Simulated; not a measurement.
# ZnCa2N2, r2SCAN: a self-consistent calculation at fixed positions

Program: an electronic-structure code (development build), plane waves with its own PAW datasets. The cell is disordered. It was generated, and needn't be a real material.

## Input

Lengths are in Å, energies in eV and positions fractional. Keys for the starting density, mixing and convergence are left out.

```yaml
crystal:
  lattice:
    - [5.009986, 0.798388, 0.052496]
    - [-0.9144, 4.078943, 0.258922]
    - [0.095467, -0.000416, 4.387622]
  atoms:
    - { symbol: Zn, position: [0.822186, 0.565894, 0.805275] }
    - { symbol: Ca, position: [0.186193, 0.101631, 0.786094] }
    - { symbol: Ca, position: [0.182989, 0.601383, 0.286187] }
    - { symbol: "N", position: [0.428594, 0.626091, 0.772737] }
    - { symbol: "N", position: [0.757812, 0.169252, 0.251747] }
kpoints:
  mp_grid: { grid: [4, 4, 4], shift: [0.0, 0.0, 0.5] }
magnetization:
  spin_polarized: false
scf:
  occupations: { method: fermi_dirac }
  lower_state_search: "off"
hamiltonian:
  pseudopotentials: { kind: paw }
  xc: r2scan
basis:
  ecutwfc: 500
```

## Result

- Free energy: -7735.6606 eV per cell, -1547.1321 eV per atom (its zero depends on the PAW datasets)
- Energy extrapolated to zero smearing: -7735.6239 eV per cell
- Valence electrons: 42
- k-points at the start of the run: 32
- Spin: not polarised

Electrons near each atom are the smooth valence density's integral over a sphere (radii in Å: Zn 1.40, Ca 1.40, N 1.02). The spheres may overlap, only waves up to 11 Å⁻¹ are summed, and the values aren't ionic charges.

| Atom | Electrons |
|---|---|
| Zn 1 | 11.21 |
| Ca 2 | 8.60 |
| Ca 3 | 8.53 |
| N 4 | 4.68 |
| N 5 | 4.32 |

Long-wave Fourier components of the smooth valence density, as the integral over the cell of the density times exp(-iG·r), in electrons:

| h k l | d, Å | Re | Im |
|---|---|---|---|
| 1 0 0 | 5.061 | 6.81 | -2.28 |
| 0 0 1 | 4.379 | 3.96 | 9.43 |
| 0 1 0 | 4.173 | -9.99 | 3.35 |
| 1 0 1 | 3.371 | -1.06 | 2.38 |
| 1 -1 0 | 3.325 | -2.49 | -3.22 |
| 1 0 -1 | 3.255 | 2.77 | 2.33 |
| 1 1 0 | 3.123 | -0.12 | -5.09 |
| 0 1 1 | 3.114 | -3.07 | -2.50 |
| 0 1 -1 | 2.936 | 1.12 | 2.55 |
| 1 -1 -1 | 2.679 | -9.00 | -15.1 |
| 1 1 1 | 2.626 | 14.2 | -11.6 |
| 1 -1 1 | 2.618 | 12.9 | 8.09 |
| 2 0 0 | 2.530 | -11.9 | 1.56 |
| 1 1 -1 | 2.467 | -17.6 | 3.46 |

This state isn't known to be the ground state.
